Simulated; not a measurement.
# Ag2YIn, a composed functional: a self-consistent calculation at fixed positions

Program: an electronic-structure code (development build), plane waves with its own PAW datasets. The cell is a slab in vacuum. It was generated, and needn't be a real material.

## Input

Lengths are in Å, energies in eV and positions fractional. Keys for the starting density, mixing and convergence are left out.

```yaml
crystal:
  lattice:
    - [4.796916, 0.0, 0.0]
    - [-2.397566, 10.454897, 0.0]
    - [0.0, 0.0, 14.381674]
  atoms:
    - { symbol: Ag, position: [0.369396, 0.376594, 0.037109] }
    - { symbol: Ag, position: [0.226993, 0.071813, 0.092635] }
    - { symbol: "Y", position: [0.953693, 0.545619, 0.020588] }
    - { symbol: In, position: [0.793252, 0.222559, 0.066308] }
kpoints:
  mp_grid: { grid: [4, 2, 1], shift: [0.0, 0.5, 0.0] }
magnetization:
  spin_polarized: false
scf:
  occupations: { method: gaussian, width: 0.1698 }
  lower_state_search: "off"
hamiltonian:
  pseudopotentials: { kind: paw }
  xc: { exchange: { rpbe: 0.24, slater: 0.76 }, correlation: pbe }
basis:
  ecutwfc: 420
```

## Result

- Free energy: -24085.0472 eV per cell, -6021.2618 eV per atom (its zero depends on the PAW datasets)
- Energy extrapolated to zero smearing: -24085.0031 eV per cell
- Valence electrons: 62
- k-points at the start of the run: 4
- Spin: not polarised

Electrons near each atom are the smooth valence density's integral over a sphere (radii in Å: Ag 1.40, Y 1.40, In 1.40). The spheres may overlap, only waves up to 11 Å⁻¹ are summed, and the values aren't ionic charges.

| Atom | Electrons |
|---|---|
| Ag 1 | 18.00 |
| Ag 2 | 17.88 |
| Y 3 | 8.66 |
| In 4 | 11.34 |

Long-wave Fourier components of the smooth valence density, as the integral over the cell of the density times exp(-iG·r), in electrons:

| h k l | d, Å | Re | Im |
|---|---|---|---|
| 0 0 1 | 14.382 | 55.6 | -21.1 |
| 0 1 0 | 10.455 | -4.05 | -30.3 |
| 0 1 1 | 8.457 | -17.9 | -32.6 |
| 0 1 -1 | 8.457 | 5.39 | -21.5 |
| 0 0 2 | 7.191 | 39.4 | -35.0 |
| 0 1 2 | 5.925 | -31.0 | -26.4 |
| 0 1 -2 | 5.925 | 8.04 | -10.8 |
| 0 2 0 | 5.227 | 7.54 | -4.01 |
| 0 2 1 | 4.913 | 1.34 | -4.50 |
| 0 2 -1 | 4.913 | 11.6 | 0.63 |
| 0 0 3 | 4.794 | 19.9 | -38.7 |
| 1 0 0 | 4.676 | 0.99 | -15.5 |
| 1 -1 0 | 4.675 | 9.65 | -11.9 |
| 1 0 1 | 4.447 | -6.42 | -14.0 |

This state isn't known to be the ground state.
